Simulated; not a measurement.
# Ni4CeCd, PBE +U: a self-consistent calculation at fixed positions

Program: an electronic-structure code (development build), plane waves with its own PAW datasets. The cell is strained, with displaced atoms. It was generated, and needn't be a real material.

## Input

Lengths are in Å, energies in eV and positions fractional. Keys for the starting density, mixing and convergence are left out.

```yaml
crystal:
  lattice:
    - [0.002846, 3.546614, 3.600566]
    - [3.580639, 0.002304, 3.601108]
    - [3.59733, 3.563847, -0.014387]
  atoms:
    - { symbol: Ni, position: [0.728761, 0.559392, 0.596355], spin: 2.0 }
    - { symbol: Ni, position: [0.081279, 0.670839, 0.620447], spin: -2.0 }
    - { symbol: Ni, position: [0.620593, 0.603053, 0.136826], spin: 2.0 }
    - { symbol: Ni, position: [0.635978, 0.194293, 0.647602], spin: -2.0 }
    - { symbol: Ce, position: [0.27556, 0.272659, 0.186642], spin: 1.0 }
    - { symbol: Cd, position: [0.946768, 0.007159, 0.973469] }
kpoints:
  mp_grid: { grid: [4, 4, 4], shift: [0.5, 0.5, 0.5] }
magnetization:
  spin_polarized: true
scf:
  occupations: { method: fermi_dirac }
hamiltonian:
  pseudopotentials: { kind: paw }
  xc: pbe
  hubbard:
    projectors: all-electron-ortho-atomic
    sites:
      - { species: Ce, l: f, u_eff: 6.65 }
      - { species: Ni, l: d, u_eff: 2.24 }
basis:
  ecutwfc: 420
```

## Result

- Free energy: -38182.7578 eV per cell, -6363.7930 eV per atom (its zero depends on the PAW datasets)
- Energy extrapolated to zero smearing: -38182.6843 eV per cell
- Valence electrons: 104
- k-points at the start of the run: 32
- Spin: collinear
- Total spin moment of the cell: about 0.6 μB

Electrons near each atom are the smooth valence density's integral over a sphere (radii in Å: Ni 1.38, Ce 1.40, Cd 1.40). The spheres may overlap, only waves up to 11 Å⁻¹ are summed, and the values aren't ionic charges. The spin moments are the program's own, from other spheres that don't overlap.

| Atom | Electrons | Spin moment, μB |
|---|---|---|
| Ni 1 | 18.26 | -0.17 |
| Ni 2 | 17.81 | -0.17 |
| Ni 3 | 17.75 | -0.10 |
| Ni 4 | 18.29 | -0.13 |
| Ce 5 | 9.56 | 0.96 |
| Cd 6 | 19.04 | 0.00 |

Long-wave Fourier components of the smooth valence density, as its integral over the cell times exp(-iG·r), in electrons:

| h k l | d, Å | Re | Im |
|---|---|---|---|
| 0 0 1 | 4.156 | -4.62 | 16.2 |
| 1 1 1 | 4.134 | -10.7 | -0.82 |
| 0 1 0 | 4.130 | -13.8 | 6.33 |
| 1 0 0 | 4.129 | 4.02 | 28.3 |
| 1 1 0 | 3.608 | 14.9 | 4.86 |
| 0 1 1 | 3.587 | 20.7 | 0.88 |
| 1 0 1 | 3.554 | -6.17 | 7.02 |
| 1 0 -1 | 2.549 | 10.8 | -12.4 |
| 1 2 1 | 2.539 | 20.7 | 10.7 |
| 0 1 -1 | 2.537 | 14.2 | -4.20 |
| 1 1 2 | 2.532 | 8.79 | -1.58 |
| 2 1 1 | 2.527 | 11.9 | 6.02 |
| 1 -1 0 | 2.518 | 10.3 | -19.0 |
| 1 1 -1 | 2.177 | 26.5 | -14.2 |

This state isn't known to be the ground state. An open f shell has many self-consistent states, and a run often ends in a higher one.
